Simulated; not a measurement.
# Ag4As6Br2, r2SCAN with spin-orbit coupling: a self-consistent calculation at fixed positions

Program: an electronic-structure code (development build), plane waves with its own PAW datasets. The cell is a known structure type with other elements put in, at an estimated volume. It was generated, and needn't be a real material.

## Input

Lengths are in Å, energies in eV and positions fractional. Keys for the starting density, mixing and convergence are left out.

```yaml
crystal:
  lattice:
    - [4.05807, 4.615117, 0.0]
    - [4.05807, -4.615117, 0.0]
    - [1.413879, 0.0, -7.518705]
  atoms:
    - { symbol: Ag, position: [0.3895, 0.1007, 0.71] }
    - { symbol: Ag, position: [0.8993, 0.6105, 0.79] }
    - { symbol: Ag, position: [0.6105, 0.8993, 0.29] }
    - { symbol: Ag, position: [0.1007, 0.3895, 0.21] }
    - { symbol: As, position: [0.1715, 0.0771, 0.0307] }
    - { symbol: As, position: [0.9229, 0.8285, 0.4693] }
    - { symbol: As, position: [0.8285, 0.9229, 0.9693] }
    - { symbol: As, position: [0.0771, 0.1715, 0.5307] }
    - { symbol: As, position: [0.7905, 0.2095, 0.75] }
    - { symbol: As, position: [0.2095, 0.7905, 0.25] }
    - { symbol: Br, position: [0.3736, 0.6264, 0.75] }
    - { symbol: Br, position: [0.6264, 0.3736, 0.25] }
kpoints:
  mp_grid: { grid: [3, 3, 3], shift: [0.5, 0.5, 0.0] }
magnetization:
  noncollinear: true
  spin_orbit: true
scf:
  occupations: { method: gaussian, width: 0.2928 }
hamiltonian:
  pseudopotentials: { kind: paw_fr }
  xc: r2scan
basis:
  ecutwfc: 500
```

## Result

- Free energy: -65133.0037 eV per cell, -5427.7503 eV per atom (its zero depends on the PAW datasets)
- Energy extrapolated to zero smearing: -65132.8554 eV per cell
- Valence electrons: 180
- k-points at the start of the run: 10
- Spin: spinor wavefunctions, with every site's spin moment under 0.01 μB

Electrons near each atom are the smooth valence density's integral over a sphere (radii in Å: Ag 1.40, As 1.40, Br 1.40). The spheres may overlap, only waves up to 11 Å⁻¹ are summed, and the values aren't ionic charges.

| Atom | Electrons |
|---|---|
| Ag 1 | 18.06 |
| Ag 2 | 18.06 |
| Ag 3 | 18.06 |
| Ag 4 | 18.06 |
| As 5 | 14.23 |
| As 6 | 14.23 |
| As 7 | 14.23 |
| As 8 | 14.23 |
| As 9 | 14.30 |
| As 10 | 14.30 |
| Br 11 | 6.03 |
| Br 12 | 6.03 |

Long-wave Fourier components of the smooth valence density, as its integral over the cell times exp(-iG·r), in electrons:

| h k l | d, Å | Re | Im |
|---|---|---|---|
| 0 1 0 | 6.035 | 36.1 | 0.00 |
| 1 0 0 | 6.035 | 36.1 | 0.00 |
| 0 1 1 | 5.065 | 15.4 | 0.00 |
| 1 0 1 | 5.065 | -15.4 | 0.00 |
| 1 -1 0 | 4.615 | 4.11 | 0.00 |
| 0 1 -1 | 4.415 | -19.6 | 0.00 |
| 1 0 -1 | 4.415 | 19.6 | 0.00 |
| 1 1 0 | 3.988 | -26.8 | 0.00 |
| 1 -1 1 | 3.933 | 30.8 | 0.00 |
| 1 -1 -1 | 3.933 | -30.8 | 0.00 |
| 0 0 2 | 3.759 | -39.4 | 0.00 |
| 0 1 2 | 3.412 | -1.40 | 0.00 |
| 1 0 2 | 3.412 | -1.40 | 0.00 |
| 1 1 2 | 3.029 | 2.20 | 0.00 |

This state isn't known to be the ground state.
